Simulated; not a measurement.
# Na4O4Ag4, a composed functional: a self-consistent calculation at fixed positions

Program: an electronic-structure code (development build), plane waves with its own PAW datasets. The cell is a known structure type with other elements put in, then strained and with its atoms displaced. It was generated, and needn't be a real material.

## Input

Lengths are in Å, energies in eV and positions fractional. Keys for the starting density, mixing and convergence are left out.

```yaml
crystal:
  lattice:
    - [-0.125457, 0.021025, 4.724009]
    - [4.35317, -4.403761, 2.228933]
    - [4.527004, 4.452138, -2.456875]
  atoms:
    - { symbol: Na, position: [0.742997, 0.176858, 0.176668] }
    - { symbol: Na, position: [0.034046, 0.176857, 0.824482] }
    - { symbol: Na, position: [0.720372, 0.81897, 0.81188] }
    - { symbol: Na, position: [0.447935, 0.823969, 0.173935] }
    - { symbol: O, position: [0.283716, 0.18017, 0.208769] }
    - { symbol: O, position: [0.565395, 0.21863, 0.775322] }
    - { symbol: O, position: [0.234456, 0.807496, 0.806578] }
    - { symbol: O, position: [0.871031, 0.792045, 0.185517] }
    - { symbol: Ag, position: [0.337143, 0.221891, 0.494003] }
    - { symbol: Ag, position: [0.434386, 0.478792, 0.83206] }
    - { symbol: Ag, position: [0.077393, 0.796058, 0.514965] }
    - { symbol: Ag, position: [0.105875, 0.501207, 0.192526] }
kpoints:
  mp_grid: { grid: [4, 3, 3], shift: [0.5, 0.5, 0.5] }
magnetization:
  spin_polarized: false
scf:
  occupations: { method: fermi_dirac }
  lower_state_search: "off"
hamiltonian:
  pseudopotentials: { kind: paw }
  xc: { exchange: r2scan, correlation: pbesol }
basis:
  ecutwfc: 500
```

## Result

- Free energy: -38687.0764 eV per cell, -3223.9230 eV per atom (its zero depends on the PAW datasets)
- Energy extrapolated to zero smearing: -38687.0763 eV per cell
- Valence electrons: 136
- k-points at the start of the run: 18
- Spin: not polarised

Electrons near each atom are the smooth valence density's integral over a sphere (radii in Å: Na 1.40, O 0.95, Ag 1.40). The spheres may overlap, only waves up to 11 Å⁻¹ are summed, and the values aren't ionic charges.

| Atom | Electrons |
|---|---|
| Na 1 | 8.41 |
| Na 2 | 8.56 |
| Na 3 | 8.40 |
| Na 4 | 8.78 |
| O 5 | 5.80 |
| O 6 | 6.07 |
| O 7 | 5.80 |
| O 8 | 5.79 |
| Ag 9 | 18.96 |
| Ag 10 | 19.07 |
| Ag 11 | 18.55 |
| Ag 12 | 18.60 |

Long-wave Fourier components of the smooth valence density, as the integral over the cell of the density times exp(-iG·r), in electrons:

| h k l | d, Å | Re | Im |
|---|---|---|---|
| 0 0 1 | 6.310 | 1.29 | 0.26 |
| 0 1 0 | 6.239 | -4.62 | -2.36 |
| 0 1 -1 | 4.438 | -12.5 | 0.18 |
| 0 1 1 | 4.435 | -12.3 | 1.57 |
| 1 0 -1 | 4.260 | -5.51 | 33.4 |
| 1 0 0 | 4.183 | 0.33 | -29.2 |
| 1 1 -1 | 4.151 | 3.95 | -38.9 |
| 1 1 0 | 4.079 | -3.98 | 31.2 |
| 0 0 2 | 3.155 | -22.6 | -0.84 |
| 0 2 0 | 3.120 | -28.7 | 5.77 |
| 1 0 -2 | 3.111 | 4.63 | 0.69 |
| 1 -1 -1 | 3.107 | -9.35 | 5.45 |
| 1 -1 0 | 3.078 | 8.95 | -3.80 |
| 1 1 -2 | 3.069 | -3.20 | -9.79 |

This state isn't known to be the ground state.
